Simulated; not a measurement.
# W2Fe2O8, PBE +U: a self-consistent calculation at fixed positions

Program: an electronic-structure code (development build), plane waves with its own PAW datasets. The cell matches entry 1567215 of the Crystallography Open Database, at 0.966 times its volume per atom.

## Input

Lengths are in Å, energies in eV and positions fractional. Keys for the starting density, mixing and convergence are left out.

```yaml
crystal:
  lattice:
    - [4.68071129, 0.0, 0.0]
    - [0.0, 5.67527706, 0.0]
    - [-0.00689964, 0.0, 4.93450522]
  atoms:
    - { symbol: W, position: [0.0, 0.16416, 0.25] }
    - { symbol: W, position: [0.0, 0.83584, 0.75] }
    - { symbol: Fe, position: [0.5, 0.32319, 0.75] }
    - { symbol: Fe, position: [0.5, 0.67681, 0.25] }
    - { symbol: O, position: [0.2167, 0.39683, 0.5833] }
    - { symbol: O, position: [0.7833, 0.39683, 0.9167] }
    - { symbol: O, position: [0.7833, 0.60317, 0.4167] }
    - { symbol: O, position: [0.2167, 0.60317, 0.0833] }
    - { symbol: O, position: [0.2583, 0.22504, 0.09] }
    - { symbol: O, position: [0.7417, 0.22504, 0.41] }
    - { symbol: O, position: [0.7417, 0.77496, 0.91] }
    - { symbol: O, position: [0.2583, 0.77496, 0.59] }
kpoints:
  mp_grid: { grid: [4, 3, 4], shift: [0.0, 0.5, 0.0] }
magnetization:
  spin_polarized: true
scf:
  occupations: { method: fermi_dirac, width: 0.092 }
hamiltonian:
  pseudopotentials: { kind: paw }
  xc: pbe
  hubbard:
    projectors: all-electron-ortho-atomic
    sites:
      - { species: Fe, l: d, u_eff: 3.68 }
      - { species: W, l: d, u_eff: 2.54 }
basis:
  ecutwfc: 420
```

## Result

- Free energy: -34230.1001 eV per cell, -2852.5083 eV per atom (its zero depends on the PAW datasets)
- Energy extrapolated to zero smearing: -34230.0584 eV per cell
- Valence electrons: 108
- k-points at the start of the run: 20
- Spin: collinear
- Total spin moment of the cell: about 4.5 μB

Electrons near each atom are the smooth valence density's integral over a sphere (radii in Å: W 1.40, Fe 1.40, O 0.95). The spheres may overlap, only waves up to 11 Å⁻¹ are summed, and the values aren't ionic charges. The spin moments are the program's own, from other spheres that don't overlap.

| Atom | Electrons | Spin moment, μB |
|---|---|---|
| W 1 | 15.59 | -0.06 |
| W 2 | 15.59 | -0.06 |
| Fe 3 | 17.47 | 2.10 |
| Fe 4 | 17.47 | 2.10 |
| O 5 | 5.75 | 0.00 |
| O 6 | 5.75 | 0.00 |
| O 7 | 5.75 | 0.00 |
| O 8 | 5.75 | 0.00 |
| O 9 | 6.32 | -0.02 |
| O 10 | 6.32 | -0.02 |
| O 11 | 6.32 | -0.02 |
| O 12 | 6.32 | -0.02 |

Long-wave Fourier components of the smooth valence density, as the integral over the cell of the density times exp(-iG·r), in electrons:

| h k l | d, Å | Re | Im |
|---|---|---|---|
| 0 1 0 | 5.675 | -15.4 | 0.00 |
| 1 0 0 | 4.681 | -3.16 | 0.00 |
| 0 1 1 | 3.724 | 2.82 | 0.00 |
| 0 1 -1 | 3.724 | -2.82 | 0.00 |
| 1 1 0 | 3.611 | 16.4 | 0.00 |
| 1 -1 0 | 3.611 | 16.4 | 0.00 |
| 1 1 -1 | 2.916 | 24.6 | 0.00 |
| 1 -1 -1 | 2.916 | -24.6 | 0.00 |
| 1 1 1 | 2.913 | -35.9 | 0.00 |
| 1 -1 1 | 2.913 | 35.9 | 0.00 |
| 0 2 0 | 2.838 | -31.4 | 0.00 |
| 0 0 2 | 2.467 | -17.2 | 0.00 |
| 0 2 1 | 2.460 | -35.9 | 0.00 |
| 0 2 -1 | 2.460 | 35.9 | 0.00 |

This state isn't known to be the ground state.
